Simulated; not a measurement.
# SnO3, PBE: a self-consistent calculation at fixed positions

Program: an electronic-structure code (development build), plane waves with its own PAW datasets. The system is an isolated atom, molecule or cluster in a periodic box.

## Input

Lengths are in Å, energies in eV and positions fractional. Keys for the starting density, mixing and convergence are left out.

```yaml
crystal:
  lattice:
    - [10.150623, 0.0, 0.0]
    - [0.0, 10.222715, 0.0]
    - [0.0, 0.0, 9.909098]
  atoms:
    - { symbol: Sn, position: [0.540670147, 0.497632563, 0.51114281] }
    - { symbol: O, position: [0.45025295, 0.38979483, 0.408264052] }
    - { symbol: O, position: [0.392563259, 0.577589278, 0.597868367] }
    - { symbol: O, position: [0.607436741, 0.61020517, 0.402131633] }
kpoints:
  mp_grid: { grid: [1, 1, 1], shift: [0.0, 0.0, 0.0] }
magnetization:
  spin_polarized: false
scf:
  occupations: { method: fermi_dirac }
  lower_state_search: "off"
hamiltonian:
  pseudopotentials: { kind: paw }
  xc: pbe
basis:
  ecutwfc: 420
```

## Result

- Free energy: -7714.8224 eV per cell, -1928.7056 eV per atom (its zero depends on the PAW datasets)
- Energy extrapolated to zero smearing: -7714.6244 eV per cell
- Valence electrons: 32
- k-points at the start of the run: 1
- Spin: not polarised

Electrons near each atom are the smooth valence density's integral over a sphere (radii in Å: Sn 1.40, O 0.95). The spheres may overlap, only waves up to 11 Å⁻¹ are summed, and the values aren't ionic charges.

| Atom | Electrons |
|---|---|
| Sn 1 | 13.62 |
| O 2 | 5.53 |
| O 3 | 5.39 |
| O 4 | 5.60 |

Long-wave Fourier components of the smooth valence density, as its integral over the cell times exp(-iG·r), in electrons:

| h k l | d, Å | Re | Im |
|---|---|---|---|
| 0 1 0 | 10.223 | -27.2 | 2.71 |
| 1 0 0 | 10.151 | -27.4 | 1.24 |
| 0 0 1 | 9.909 | -27.4 | -2.53 |
| 1 1 0 | 7.203 | 21.6 | -2.51 |
| 1 -1 0 | 7.203 | 25.2 | 0.20 |
| 0 1 1 | 7.115 | 22.1 | -0.71 |
| 0 1 -1 | 7.115 | 25.0 | -3.34 |
| 1 0 1 | 7.091 | 26.7 | 0.85 |
| 1 0 -1 | 7.091 | 20.5 | -3.75 |
| 1 1 1 | 5.826 | -20.0 | 3.98 |
| 1 1 -1 | 5.826 | -17.9 | 0.68 |
| 1 -1 1 | 5.826 | -25.8 | -3.73 |
| 1 -1 -1 | 5.826 | -17.9 | 4.56 |
| 0 2 0 | 5.111 | 15.9 | -4.31 |

This state isn't known to be the ground state.
